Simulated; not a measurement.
# SiO4, a composed functional: a self-consistent calculation at fixed positions

Program: an electronic-structure code (development build), plane waves with its own PAW datasets. The cell is a known structure type with other elements put in, at an estimated volume. It was generated, and needn't be a real material.

## Input

Lengths are in Å, energies in eV and positions fractional. Keys for the starting density, mixing and convergence are left out.

```yaml
crystal:
  lattice:
    - [-2.526151, 2.526151, 2.526151]
    - [2.526151, -2.526151, 2.526151]
    - [2.526151, 2.526151, -2.526151]
  atoms:
    - { symbol: Si, position: [0.0, 0.0, 0.0] }
    - { symbol: O, position: [0.344, 0.344, 0.344] }
    - { symbol: O, position: [0.656, 0.0, 0.0] }
    - { symbol: O, position: [0.0, 0.0, 0.656] }
    - { symbol: O, position: [0.0, 0.656, 0.0] }
kpoints:
  mp_grid: { grid: [5, 5, 5], shift: [0.5, 0.5, 0.5] }
magnetization:
  spin_polarized: false
scf:
  occupations: { method: fermi_dirac }
  lower_state_search: "off"
hamiltonian:
  pseudopotentials: { kind: paw }
  xc: { exchange: b88, correlation: none }
basis:
  ecutwfc: 420
```

## Result

- Free energy: -2858.3357 eV per cell, -571.6671 eV per atom (its zero depends on the PAW datasets)
- Energy extrapolated to zero smearing: -2858.2201 eV per cell
- Valence electrons: 28
- k-points at the start of the run: 10
- Spin: not polarised

Electrons near each atom are the smooth valence density's integral over a sphere (radii in Å: Si 1.40, O 0.95). The spheres may overlap, only waves up to 11 Å⁻¹ are summed, and the values aren't ionic charges.

| Atom | Electrons |
|---|---|
| Si 1 | 9.64 |
| O 2 | 5.59 |
| O 3 | 5.59 |
| O 4 | 5.59 |
| O 5 | 5.59 |

Long-wave Fourier components of the smooth valence density, as its integral over the cell times exp(-iG·r), in electrons:

| h k l | d, Å | Re | Im |
|---|---|---|---|
| 0 0 1 | 3.572 | 5.70 | 0.00 |
| 0 1 0 | 3.572 | 5.70 | 0.00 |
| 0 1 -1 | 3.572 | 5.70 | 0.00 |
| 1 0 0 | 3.572 | 5.70 | 0.00 |
| 1 0 -1 | 3.572 | 5.70 | 0.00 |
| 1 -1 0 | 3.572 | 5.70 | 0.00 |
| 1 1 -1 | 2.526 | -7.91 | 0.00 |
| 1 -1 1 | 2.526 | -7.91 | 0.00 |
| 1 -1 -1 | 2.526 | -7.91 | 0.00 |
| 0 1 1 | 2.063 | -1.27 | 8.02 |
| 0 1 -2 | 2.063 | -1.27 | 8.02 |
| 0 2 -1 | 2.063 | -1.27 | -8.02 |
| 1 0 1 | 2.063 | -1.27 | 8.02 |
| 1 0 -2 | 2.063 | -1.27 | 8.02 |

This state isn't known to be the ground state.
